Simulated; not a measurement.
# Sn5Sb, a composed functional: a self-consistent calculation at fixed positions

Program: an electronic-structure code (development build), plane waves with its own PAW datasets. The cell is a known structure type with other elements put in, at an estimated volume. It was generated, and needn't be a real material.

## Input

Lengths are in Å, energies in eV and positions fractional. Keys for the starting density, mixing and convergence are left out.

```yaml
crystal:
  lattice:
    - [2.827463, 4.897307, 0.0]
    - [-2.827463, 4.897307, 0.0]
    - [-2.827463, 1.632432, 5.305846]
  atoms:
    - { symbol: Sn, position: [0.6693, 0.6614, 0.0079] }
    - { symbol: Sn, position: [0.3307, 0.3386, 0.9921] }
    - { symbol: Sb, position: [0.0, 0.0, 0.0] }
    - { symbol: Sn, position: [0.5, 0.6736, 0.5001] }
    - { symbol: Sn, position: [0.8264, 0.9999, 0.5001] }
    - { symbol: Sn, position: [0.1737, 0.3263, 0.5001] }
kpoints:
  mp_grid: { grid: [4, 4, 4], shift: [0.0, 0.0, 0.5] }
magnetization:
  spin_polarized: false
scf:
  occupations: { method: fermi_dirac }
  lower_state_search: "off"
hamiltonian:
  pseudopotentials: { kind: paw }
  xc: { exchange: { rpbe: 0.22, rpw86: 0.78 }, correlation: pbesol }
basis:
  ecutwfc: 420
```

## Result

- Free energy: -36903.5946 eV per cell, -6150.5991 eV per atom (its zero depends on the PAW datasets)
- Energy extrapolated to zero smearing: -36903.5441 eV per cell
- Valence electrons: 85
- k-points at the start of the run: 12
- Spin: not polarised

Electrons near each atom are the smooth valence density's integral over a sphere (radii in Å: Sn 1.40, Sb 1.40). The spheres may overlap, only waves up to 11 Å⁻¹ are summed, and the values aren't ionic charges.

| Atom | Electrons |
|---|---|
| Sn 1 | 12.24 |
| Sn 2 | 12.24 |
| Sb 3 | 13.10 |
| Sn 4 | 12.23 |
| Sn 5 | 12.23 |
| Sn 6 | 12.23 |

Long-wave Fourier components of the smooth valence density, as its integral over the cell times exp(-iG·r), in electrons:

| h k l | d, Å | Re | Im |
|---|---|---|---|
| 0 0 1 | 5.306 | 0.88 | 0.02 |
| 1 1 0 | 4.681 | 0.35 | 0.00 |
| 0 1 1 | 4.681 | 0.35 | 0.00 |
| 1 0 0 | 4.681 | 0.35 | 0.00 |
| 0 1 0 | 4.171 | 1.05 | 0.00 |
| 1 0 -1 | 4.171 | 1.05 | 0.00 |
| 1 1 1 | 4.171 | 1.05 | 0.00 |
| 1 1 -1 | 3.088 | 2.38 | 0.00 |
| 0 1 2 | 3.088 | 2.38 | 0.00 |
| 1 0 1 | 3.088 | 2.38 | 0.00 |
| 1 2 1 | 2.828 | 12.3 | -20.0 |
| 1 -1 -1 | 2.828 | 12.3 | -20.0 |
| 2 1 0 | 2.828 | 12.3 | 20.0 |
| 0 1 -1 | 2.669 | -0.88 | 0.00 |

This state isn't known to be the ground state.
